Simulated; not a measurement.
# CdBeY3, a composed functional: a self-consistent calculation at fixed positions

Program: an electronic-structure code (development build), plane waves with its own PAW datasets. The cell is a known structure type with other elements put in, at an estimated volume. It was generated, and needn't be a real material.

## Input

Lengths are in Å, energies in eV and positions fractional. Keys for the starting density, mixing and convergence are left out.

```yaml
crystal:
  lattice:
    - [4.390701, 0.0, 0.0]
    - [0.0, 4.390701, 0.0]
    - [0.0, 0.0, 4.390701]
  atoms:
    - { symbol: Cd, position: [0.5, 0.5, 0.5] }
    - { symbol: Be, position: [0.0, 0.0, 0.0] }
    - { symbol: "Y", position: [0.0, 0.0, 0.5] }
    - { symbol: "Y", position: [0.5, 0.0, 0.0] }
    - { symbol: "Y", position: [0.0, 0.5, 0.0] }
kpoints:
  mp_grid: { grid: [4, 4, 4], shift: [0.5, 0.5, 0.5] }
magnetization:
  spin_polarized: false
scf:
  occupations: { method: gaussian, width: 0.1782 }
  lower_state_search: "off"
hamiltonian:
  pseudopotentials: { kind: paw }
  xc: { exchange: { rpbe: 0.45, slater: 0.55 }, correlation: lyp }
basis:
  ecutwfc: 420
```

## Result

- Free energy: -19541.3873 eV per cell, -3908.2775 eV per atom (its zero depends on the PAW datasets)
- Energy extrapolated to zero smearing: -19541.3486 eV per cell
- Valence electrons: 55
- k-points at the start of the run: 4
- Spin: not polarised

Electrons near each atom are the smooth valence density's integral over a sphere (radii in Å: Cd 1.40, Be 1.31, Y 1.40). The spheres may overlap, only waves up to 11 Å⁻¹ are summed, and the values aren't ionic charges.

| Atom | Electrons |
|---|---|
| Cd 1 | 19.10 |
| Be 2 | 3.46 |
| Y 3 | 9.55 |
| Y 4 | 9.55 |
| Y 5 | 9.55 |

Long-wave Fourier components of the smooth valence density, as its integral over the cell times exp(-iG·r), in electrons:

| h k l | d, Å | Re | Im |
|---|---|---|---|
| 0 0 1 | 4.391 | -7.51 | 0.00 |
| 0 1 0 | 4.391 | -7.51 | 0.00 |
| 1 0 0 | 4.391 | -7.51 | 0.00 |
| 0 1 1 | 3.105 | 9.09 | 0.00 |
| 0 1 -1 | 3.105 | 9.09 | 0.00 |
| 1 0 1 | 3.105 | 9.09 | 0.00 |
| 1 0 -1 | 3.105 | 9.09 | 0.00 |
| 1 1 0 | 3.105 | 9.09 | 0.00 |
| 1 -1 0 | 3.105 | 9.09 | 0.00 |
| 1 1 1 | 2.535 | -24.1 | 0.00 |
| 1 1 -1 | 2.535 | -24.1 | 0.00 |
| 1 -1 1 | 2.535 | -24.1 | 0.00 |
| 1 -1 -1 | 2.535 | -24.1 | 0.00 |
| 0 0 2 | 2.195 | 20.5 | 0.00 |

This state isn't known to be the ground state.
